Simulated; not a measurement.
# Ru10Gd2, PBE: a self-consistent calculation at fixed positions

Program: an electronic-structure code (development build), plane waves with its own PAW datasets. The cell is a known structure type with other elements put in, at an estimated volume. It was generated, and needn't be a real material.

## Input

Lengths are in Å, energies in eV and positions fractional. Keys for the starting density, mixing and convergence are left out.

```yaml
crystal:
  lattice:
    - [2.57355718, 4.45752682, 0.0]
    - [-5.14711437, 8.91505365, 0.0]
    - [0.0, 0.0, 4.29972354]
  atoms:
    - { symbol: Ru, position: [0.5, 0.25, 0.5] }
    - { symbol: Ru, position: [0.5, 0.75, 0.5] }
    - { symbol: Ru, position: [0.5, 0.0, 0.5] }
    - { symbol: Ru, position: [0.5, 0.5, 0.5] }
    - { symbol: Ru, position: [0.0, 0.25, 0.5] }
    - { symbol: Ru, position: [0.0, 0.75, 0.5] }
    - { symbol: Ru, position: [0.3333, 0.1667, 0.0] }
    - { symbol: Ru, position: [0.3333, 0.6667, 0.0] }
    - { symbol: Ru, position: [0.6666, 0.33335, 0.0] }
    - { symbol: Ru, position: [0.6666, 0.83335, 0.0] }
    - { symbol: Gd, position: [0.0, 0.0, 0.0] }
    - { symbol: Gd, position: [0.0, 0.5, 0.0] }
kpoints:
  mp_grid: { grid: [4, 2, 4], shift: [0.0, 0.0, 0.5] }
magnetization:
  spin_polarized: true
scf:
  occupations: { method: cold, width: 0.1706 }
hamiltonian:
  pseudopotentials: { kind: paw }
  xc: pbe
basis:
  ecutwfc: 420
```

## Result

- Free energy: -77449.2510 eV per cell, -6454.1042 eV per atom (its zero depends on the PAW datasets)
- Energy extrapolated to zero smearing: -77449.2530 eV per cell
- Valence electrons: 196
- k-points at the start of the run: 12
- Spin: collinear
- Total spin moment of the cell: about 10.2 μB

Electrons near each atom are the smooth valence density's integral over a sphere (radii in Å: Ru 1.40, Gd 1.40). The spheres may overlap, only waves up to 11 Å⁻¹ are summed, and the values aren't ionic charges. The spin moments are the program's own, from other spheres that don't overlap.

| Atom | Electrons | Spin moment, μB |
|---|---|---|
| Ru 1 | 15.43 | -0.36 |
| Ru 2 | 15.43 | -0.36 |
| Ru 3 | 15.43 | -0.36 |
| Ru 4 | 15.43 | -0.36 |
| Ru 5 | 15.43 | -0.36 |
| Ru 6 | 15.43 | -0.36 |
| Ru 7 | 15.36 | -0.38 |
| Ru 8 | 15.36 | -0.38 |
| Ru 9 | 15.36 | -0.38 |
| Ru 10 | 15.36 | -0.38 |
| Gd 11 | 15.82 | 6.94 |
| Gd 12 | 15.82 | 6.94 |

Long-wave Fourier components of the smooth valence density, as its integral over the cell times exp(-iG·r), in electrons:

| h k l | d, Å | Re | Im |
|---|---|---|---|
| 0 2 0 | 4.457 | -23.0 | 0.01 |
| 1 0 0 | 4.457 | -22.9 | -0.01 |
| 1 2 0 | 4.457 | -22.9 | 0.00 |
| 0 0 1 | 4.300 | 2.08 | 0.00 |
| 0 2 1 | 3.095 | 21.3 | 0.01 |
| 0 2 -1 | 3.095 | 21.3 | 0.01 |
| 1 0 1 | 3.095 | 21.3 | -0.01 |
| 1 0 -1 | 3.095 | 21.3 | -0.01 |
| 1 2 1 | 3.095 | 21.3 | 0.00 |
| 1 2 -1 | 3.095 | 21.3 | 0.00 |
| 1 -2 0 | 2.574 | 34.2 | 0.02 |
| 1 4 0 | 2.574 | 34.2 | -0.01 |
| 2 2 0 | 2.574 | 34.2 | 0.01 |
| 0 4 0 | 2.229 | 42.3 | 0.01 |

This state isn't known to be the ground state.
